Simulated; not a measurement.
# K2GaCl6, a composed functional: a self-consistent calculation at fixed positions

Program: an electronic-structure code (development build), plane waves with its own PAW datasets. The cell is a known structure type with other elements put in, at an estimated volume, with no exact symmetry. It was generated, and needn't be a real material.

## Input

Lengths are in Å, energies in eV and positions fractional. Keys for the starting density, mixing and convergence are left out.

```yaml
crystal:
  lattice:
    - [0.03436398, 5.0621399, 5.10334639]
    - [4.75614229, 0.00403939, 5.13367099]
    - [4.77924825, 5.11557145, -0.01906757]
  atoms:
    - { symbol: K, position: [0.271439, 0.234532, 0.253888] }
    - { symbol: K, position: [0.731881, 0.759986, 0.73364] }
    - { symbol: Ga, position: [0.993047, 0.987183, 0.999011] }
    - { symbol: Cl, position: [0.73685, 0.25105, 0.243098] }
    - { symbol: Cl, position: [0.246936, 0.743485, 0.238242] }
    - { symbol: Cl, position: [0.280821, 0.733629, 0.764815] }
    - { symbol: Cl, position: [0.78852, 0.219953, 0.76925] }
    - { symbol: Cl, position: [0.222541, 0.251196, 0.779463] }
    - { symbol: Cl, position: [0.742934, 0.757893, 0.249978] }
kpoints:
  mp_grid: { grid: [3, 3, 3], shift: [0.5, 0.5, 0.5] }
magnetization:
  spin_polarized: false
scf:
  occupations: { method: fermi_dirac }
  lower_state_search: "off"
hamiltonian:
  pseudopotentials: { kind: paw }
  xc:
    exchange: { pbe: { weight: 1.0, kappa: 0.498, mu: 0.242 } }
    correlation: lyp
basis:
  ecutwfc: 420
```

## Result

- Free energy: -13361.4916 eV per cell, -1484.6102 eV per atom (its zero depends on the PAW datasets)
- Energy extrapolated to zero smearing: -13361.3706 eV per cell
- Valence electrons: 73
- k-points at the start of the run: 14
- Spin: not polarised

Electrons near each atom are the smooth valence density's integral over a sphere (radii in Å: K 1.40, Ga 1.40, Cl 1.28). The spheres may overlap, only waves up to 11 Å⁻¹ are summed, and the values aren't ionic charges.

| Atom | Electrons |
|---|---|
| K 1 | 7.77 |
| K 2 | 7.78 |
| Ga 3 | 12.08 |
| Cl 4 | 6.11 |
| Cl 5 | 6.11 |
| Cl 6 | 6.15 |
| Cl 7 | 6.21 |
| Cl 8 | 6.11 |
| Cl 9 | 6.14 |

Long-wave Fourier components of the smooth valence density, as its integral over the cell times exp(-iG·r), in electrons:

| h k l | d, Å | Re | Im |
|---|---|---|---|
| 0 0 1 | 5.786 | 13.4 | -0.12 |
| 1 1 1 | 5.760 | 16.3 | 1.44 |
| 0 1 0 | 5.749 | 12.9 | 1.00 |
| 1 0 0 | 5.705 | 10.1 | 0.50 |
| 1 1 0 | 5.128 | 8.06 | 0.35 |
| 1 0 1 | 5.086 | 8.51 | 0.92 |
| 0 1 1 | 4.750 | 7.82 | -0.40 |
| 0 1 -1 | 3.629 | 12.6 | -0.65 |
| 2 1 1 | 3.594 | 12.2 | 1.65 |
| 1 1 2 | 3.492 | 12.7 | 2.24 |
| 1 2 1 | 3.489 | 12.2 | 3.77 |
| 1 0 -1 | 3.481 | 12.7 | -2.34 |
| 1 -1 0 | 3.452 | 12.7 | 3.18 |
| 1 1 -1 | 3.076 | 8.13 | 0.79 |

This state isn't known to be the ground state.
